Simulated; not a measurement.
# Sr2MoMgO6, PBE: a self-consistent calculation at fixed positions

Program: an electronic-structure code (development build), plane waves with its own PAW datasets. The cell is strained, with displaced atoms. It was generated, and needn't be a real material.

## Input

Lengths are in Å, energies in eV and positions fractional. Keys for the starting density, mixing and convergence are left out.

```yaml
crystal:
  lattice:
    - [0.024197, 5.622283, 0.031322]
    - [5.622523, 0.023826, 0.040845]
    - [2.79237, 2.80012, -3.922971]
  atoms:
    - { symbol: Sr, position: [0.233092, 0.744689, 0.540567] }
    - { symbol: Sr, position: [0.772825, 0.260804, 0.454128] }
    - { symbol: Mo, position: [0.019821, 0.00647, 0.979085] }
    - { symbol: Mg, position: [0.489639, 0.477239, 0.001972] }
    - { symbol: O, position: [0.229503, 0.21141, 0.534633] }
    - { symbol: O, position: [0.763039, 0.754877, 0.507686] }
    - { symbol: O, position: [0.162221, 0.241035, 0.034379] }
    - { symbol: O, position: [0.785299, 0.755349, 0.987572] }
    - { symbol: O, position: [0.257645, 0.806455, 0.966628] }
    - { symbol: O, position: [0.722177, 0.207315, 0.005886] }
kpoints:
  mp_grid: { grid: [4, 4, 5], shift: [0.0, 0.0, 0.5] }
magnetization:
  spin_polarized: false
scf:
  occupations: { method: fermi_dirac }
  lower_state_search: "off"
hamiltonian:
  pseudopotentials: { kind: paw }
  xc: pbe
basis:
  ecutwfc: 420
```

## Result

- Free energy: -17382.6703 eV per cell, -1738.2670 eV per atom (its zero depends on the PAW datasets)
- Energy extrapolated to zero smearing: -17382.6702 eV per cell
- Valence electrons: 80
- k-points at the start of the run: 42
- Spin: not polarised

Electrons near each atom are the smooth valence density's integral over a sphere (radii in Å: Sr 1.40, Mo 1.40, Mg 1.40, O 0.95). The spheres may overlap, only waves up to 11 Å⁻¹ are summed, and the values aren't ionic charges.

| Atom | Electrons |
|---|---|
| Sr 1 | 8.06 |
| Sr 2 | 8.09 |
| Mo 3 | 14.65 |
| Mg 4 | 9.63 |
| O 5 | 5.85 |
| O 6 | 5.70 |
| O 7 | 5.87 |
| O 8 | 5.74 |
| O 9 | 5.85 |
| O 10 | 5.73 |

Long-wave Fourier components of the smooth valence density, as its integral over the cell times exp(-iG·r), in electrons:

| h k l | d, Å | Re | Im |
|---|---|---|---|
| 0 1 0 | 4.617 | 6.68 | -1.49 |
| 1 0 0 | 4.608 | 7.60 | -0.91 |
| 1 0 1 | 4.560 | 6.39 | -0.03 |
| 0 1 1 | 4.552 | -0.64 | -0.14 |
| 1 1 1 | 3.992 | 15.3 | 1.44 |
| 1 -1 0 | 3.959 | 14.9 | -1.87 |
| 0 0 1 | 3.958 | 15.7 | 2.53 |
| 1 1 0 | 2.837 | 14.0 | -2.40 |
| 0 2 1 | 2.811 | 14.3 | 3.16 |
| 2 0 1 | 2.811 | 15.8 | -4.64 |
| 1 -1 1 | 2.803 | 14.2 | 0.82 |
| 1 -1 -1 | 2.796 | 11.8 | -1.08 |
| 1 1 2 | 2.785 | 12.8 | 4.42 |
| 1 2 1 | 2.417 | 3.52 | -2.37 |

This state isn't known to be the ground state.
